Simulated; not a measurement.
# CMg3Zn, a composed functional: a self-consistent calculation at fixed positions

Program: an electronic-structure code (development build), plane waves with its own PAW datasets. The cell is a crystal's, with a point defect. It was generated, and needn't be a real material.

## Input

Lengths are in Å, energies in eV and positions fractional. Keys for the starting density, mixing and convergence are left out.

```yaml
crystal:
  lattice:
    - [-0.021873, 4.687197, -0.07101]
    - [4.611782, -0.021873, 0.004142]
    - [2.290941, 2.40146, -4.478132]
  atoms:
    - { symbol: C, position: [0.990069, 0.945388, 0.035154] }
    - { symbol: Mg, position: [0.497731, 0.462151, 0.00102] }
    - { symbol: Mg, position: [0.250751, 0.734791, 0.524032] }
    - { symbol: Mg, position: [0.739244, 0.271732, 0.502506] }
    - { symbol: Zn, position: [0.34811, 0.02623, 0.935982] }
kpoints:
  mp_grid: { grid: [5, 5, 4], shift: [0.5, 0.5, 0.0] }
magnetization:
  spin_polarized: false
scf:
  occupations: { method: fermi_dirac }
  lower_state_search: "off"
hamiltonian:
  pseudopotentials: { kind: paw }
  xc: { exchange: r2scan, correlation: pbe }
basis:
  ecutwfc: 500
```

## Result

- Free energy: -9347.2560 eV per cell, -1869.4512 eV per atom (its zero depends on the PAW datasets)
- Energy extrapolated to zero smearing: -9347.2231 eV per cell
- Valence electrons: 46
- k-points at the start of the run: 51
- Spin: not polarised

Electrons near each atom are the smooth valence density's integral over a sphere (radii in Å: C 1.06, Mg 1.40, Zn 1.40). The spheres may overlap, only waves up to 11 Å⁻¹ are summed, and the values aren't ionic charges.

| Atom | Electrons |
|---|---|
| C 1 | 3.81 |
| Mg 2 | 9.00 |
| Mg 3 | 8.69 |
| Mg 4 | 9.11 |
| Zn 5 | 12.68 |

Long-wave Fourier components of the smooth valence density, as its integral over the cell times exp(-iG·r), in electrons:

| h k l | d, Å | Re | Im |
|---|---|---|---|
| 0 0 1 | 4.443 | 4.27 | 4.57 |
| 1 0 1 | 4.198 | -5.49 | -10.3 |
| 0 1 0 | 4.096 | 2.98 | -2.48 |
| 1 0 0 | 4.093 | -11.3 | -7.77 |
| 0 1 1 | 4.091 | 5.61 | 0.78 |
| 1 -1 0 | 3.302 | -8.55 | -11.2 |
| 1 1 1 | 3.271 | -8.10 | -4.80 |
| 1 -1 1 | 2.680 | 20.9 | -10.7 |
| 1 1 2 | 2.660 | 21.7 | -8.34 |
| 1 -1 -1 | 2.622 | 15.6 | -4.77 |
| 1 1 0 | 2.609 | 15.9 | -2.83 |
| 1 0 2 | 2.539 | -5.44 | -7.86 |
| 0 1 -1 | 2.494 | 3.77 | -4.50 |
| 0 1 2 | 2.490 | 1.64 | 2.81 |

This state isn't known to be the ground state.
